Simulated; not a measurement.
# B2YIr3, PBEsol with spin-orbit coupling: a self-consistent calculation at fixed positions

Program: an electronic-structure code (development build), plane waves with its own PAW datasets. The cell is strained, with displaced atoms. It was generated, and needn't be a real material.

## Input

Lengths are in Å, energies in eV and positions fractional. Keys for the starting density, mixing and convergence are left out.

```yaml
crystal:
  lattice:
    - [2.719503, 4.670278, 0.027265]
    - [2.660102, -4.635945, 0.099739]
    - [-0.052103, 0.024028, -3.144254]
  atoms:
    - { symbol: B, position: [0.337905, 0.649564, 0.134757] }
    - { symbol: B, position: [0.706298, 0.368157, 0.07083] }
    - { symbol: "Y", position: [0.976014, 0.959217, 0.038506] }
    - { symbol: Ir, position: [0.525144, 0.998964, 0.539059], spin: 1, spin_axis: [-0.01657, 0.00764, -0.99983] }
    - { symbol: Ir, position: [0.029276, 0.507165, 0.481196], spin: 1, spin_axis: [-0.01657, 0.00764, -0.99983] }
    - { symbol: Ir, position: [0.518695, 0.503315, 0.550057], spin: 1, spin_axis: [-0.01657, 0.00764, -0.99983] }
kpoints:
  mp_grid: { grid: [4, 4, 6], shift: [0.5, 0.0, 0.5] }
magnetization:
  noncollinear: true
  spin_orbit: true
scf:
  occupations: { method: fermi_dirac, width: 0.0593 }
hamiltonian:
  pseudopotentials: { kind: paw_fr }
  xc: pbesol
basis:
  ecutwfc: 420
```

## Result

- Free energy: -39594.4224 eV per cell, -6599.0704 eV per atom (its zero depends on the PAW datasets)
- Energy extrapolated to zero smearing: -39594.4124 eV per cell
- Valence electrons: 68
- k-points at the start of the run: 96
- Spin: spinor wavefunctions, with every site's spin moment under 0.01 μB

Electrons near each atom are the smooth valence density's integral over a sphere (radii in Å: B 1.15, Y 1.40, Ir 1.40). The spheres may overlap, only waves up to 11 Å⁻¹ are summed, and the values aren't ionic charges.

| Atom | Electrons |
|---|---|
| B 1 | 3.77 |
| B 2 | 3.30 |
| Y 3 | 9.04 |
| Ir 4 | 16.36 |
| Ir 5 | 16.70 |
| Ir 6 | 16.52 |

Long-wave Fourier components of the smooth valence density, as its integral over the cell times exp(-iG·r), in electrons:

| h k l | d, Å | Re | Im |
|---|---|---|---|
| 1 0 0 | 4.682 | -7.47 | 2.66 |
| 1 -1 0 | 4.652 | -7.41 | 2.12 |
| 0 1 0 | 4.629 | -8.58 | 3.13 |
| 0 0 1 | 3.142 | -22.6 | 1.29 |
| 2 -1 0 | 2.702 | -2.11 | 1.70 |
| 1 1 0 | 2.688 | -2.47 | 3.55 |
| 1 -2 0 | 2.671 | -2.40 | -0.29 |
| 0 1 -1 | 2.653 | 11.0 | -0.02 |
| 1 0 -1 | 2.642 | 12.6 | 6.54 |
| 1 -1 1 | 2.623 | 12.3 | -1.19 |
| 1 -1 -1 | 2.585 | 11.5 | -3.54 |
| 1 0 1 | 2.577 | 10.4 | -5.79 |
| 0 1 1 | 2.550 | 11.6 | 0.62 |
| 2 0 0 | 2.341 | 23.4 | -5.21 |

This state isn't known to be the ground state.
